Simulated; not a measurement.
# YbTl, r2SCAN: a self-consistent calculation at fixed positions

Program: an electronic-structure code (development build), plane waves with its own PAW datasets. The cell is strained, with displaced atoms. It was generated, and needn't be a real material.

## Input

Lengths are in Å, energies in eV and positions fractional. Keys for the starting density, mixing and convergence are left out.

```yaml
crystal:
  lattice:
    - [3.873341, 0.004996, 0.001362]
    - [0.004996, 3.864887, 0.002376]
    - [0.001362, 0.002376, 3.8667]
  atoms:
    - { symbol: Yb, position: [0.492356, 0.478754, 0.49086] }
    - { symbol: Tl, position: [0.001278, 0.037291, 0.028921] }
kpoints:
  mp_grid: { grid: [5, 5, 5], shift: [0.0, 0.5, 0.0] }
magnetization:
  spin_polarized: true
scf:
  occupations: { method: fermi_dirac }
hamiltonian:
  pseudopotentials: { kind: paw }
  xc: r2scan
basis:
  ecutwfc: 500
```

## Result

- Free energy: -25265.4097 eV per cell, -12632.7048 eV per atom (its zero depends on the PAW datasets)
- Energy extrapolated to zero smearing: -25265.3653 eV per cell
- Valence electrons: 37
- k-points at the start of the run: 63
- Spin: collinear, with every site's spin moment under 0.01 μB

Electrons near each atom are the smooth valence density's integral over a sphere (radii in Å: Yb 1.40, Tl 1.40). The spheres may overlap, only waves up to 11 Å⁻¹ are summed, and the values aren't ionic charges.

| Atom | Electrons |
|---|---|
| Yb 1 | 21.98 |
| Tl 2 | 11.38 |

Long-wave Fourier components of the smooth valence density, as its integral over the cell times exp(-iG·r), in electrons:

| h k l | d, Å | Re | Im |
|---|---|---|---|
| 1 0 0 | 3.873 | -9.85 | -0.97 |
| 0 0 1 | 3.867 | -9.99 | -2.66 |
| 0 1 0 | 3.865 | -9.96 | -4.52 |
| 1 1 0 | 2.739 | 21.3 | 1.32 |
| 1 0 1 | 2.737 | 21.5 | 0.46 |
| 1 0 -1 | 2.736 | 21.6 | 0.93 |
| 0 1 1 | 2.735 | 20.9 | 0.45 |
| 1 -1 0 | 2.732 | 21.5 | 0.06 |
| 0 1 -1 | 2.732 | 21.6 | 0.85 |
| 1 1 1 | 2.237 | -8.88 | -5.06 |
| 1 1 -1 | 2.234 | -8.75 | -1.94 |
| 1 -1 -1 | 2.232 | -9.09 | 3.72 |
| 1 -1 1 | 2.231 | -8.84 | 0.58 |
| 2 0 0 | 1.937 | 15.1 | 1.05 |

This state isn't known to be the ground state.
